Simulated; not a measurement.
# RbF3VAl2Li2Si2, PBE: a self-consistent calculation at fixed positions

Program: an electronic-structure code (development build), plane waves with its own PAW datasets. The cell is a stack of two films. It was generated, and needn't be a real material.

## Input

Lengths are in Å, energies in eV and positions fractional. Keys for the starting density, mixing and convergence are left out.

```yaml
crystal:
  lattice:
    - [4.213565, 0.001382, -0.049178]
    - [-0.001382, -4.195306, 0.003476]
    - [-0.121925, -0.008618, 10.275208]
  atoms:
    - { symbol: Rb, position: [0.271877, 0.326526, 0.079087] }
    - { symbol: F, position: [0.75952, 0.791589, 0.089315] }
    - { symbol: F, position: [0.77275, 0.34048, 0.298973] }
    - { symbol: F, position: [0.264113, 0.825353, 0.315745] }
    - { symbol: V, position: [0.759148, 0.808291, 0.31149] }
    - { symbol: Al, position: [0.62525, 0.183683, 0.494738] }
    - { symbol: Al, position: [0.110564, 0.676046, 0.775946] }
    - { symbol: Li, position: [0.111066, 0.684668, 0.503033] }
    - { symbol: Li, position: [0.650938, 0.17812, 0.782255] }
    - { symbol: Si, position: [0.141889, 0.185212, 0.606592] }
    - { symbol: Si, position: [0.62604, 0.688026, 0.910396] }
kpoints:
  mp_grid: { grid: [4, 4, 2], shift: [0.5, 0.0, 0.5] }
magnetization:
  spin_polarized: false
scf:
  occupations: { method: fermi_dirac, width: 0.0598 }
  lower_state_search: "off"
hamiltonian:
  pseudopotentials: { kind: paw }
  xc: pbe
basis:
  ecutwfc: 420
```

## Result

- Free energy: -11360.9869 eV per cell, -1032.8170 eV per atom (its zero depends on the PAW datasets)
- Energy extrapolated to zero smearing: -11360.9369 eV per cell
- Valence electrons: 63
- k-points at the start of the run: 16
- Spin: not polarised

Electrons near each atom are the smooth valence density's integral over a sphere (radii in Å: Rb 1.40, F 0.96, V 1.40, Al 1.40, Li 1.40, Si 1.40). The spheres may overlap, only waves up to 11 Å⁻¹ are summed, and the values aren't ionic charges.

| Atom | Electrons |
|---|---|
| Rb 1 | 7.53 |
| F 2 | 6.70 |
| F 3 | 6.72 |
| F 4 | 6.69 |
| V 5 | 12.20 |
| Al 6 | 2.22 |
| Al 7 | 2.04 |
| Li 8 | 3.16 |
| Li 9 | 2.94 |
| Si 10 | 3.46 |
| Si 11 | 3.44 |

Long-wave Fourier components of the smooth valence density, as its integral over the cell times exp(-iG·r), in electrons:

| h k l | d, Å | Re | Im |
|---|---|---|---|
| 0 0 1 | 10.273 | -0.69 | -22.3 |
| 0 0 2 | 5.136 | -8.83 | 6.12 |
| 1 0 0 | 4.213 | 0.84 | 10.8 |
| 0 1 0 | 4.195 | 2.13 | 10.5 |
| 1 0 -1 | 3.930 | -12.8 | 1.37 |
| 0 1 1 | 3.886 | 7.18 | -3.66 |
| 0 1 -1 | 3.882 | -13.4 | -0.06 |
| 1 0 1 | 3.866 | 5.30 | -0.67 |
| 0 0 3 | 3.424 | 13.9 | -0.92 |
| 1 0 -2 | 3.296 | 7.14 | -7.23 |
| 0 1 2 | 3.252 | -10.0 | -0.61 |
| 0 1 -2 | 3.247 | 3.86 | -4.97 |
| 1 0 2 | 3.220 | -5.83 | -10.0 |
| 1 -1 0 | 2.974 | 4.77 | -0.02 |

This state isn't known to be the ground state.
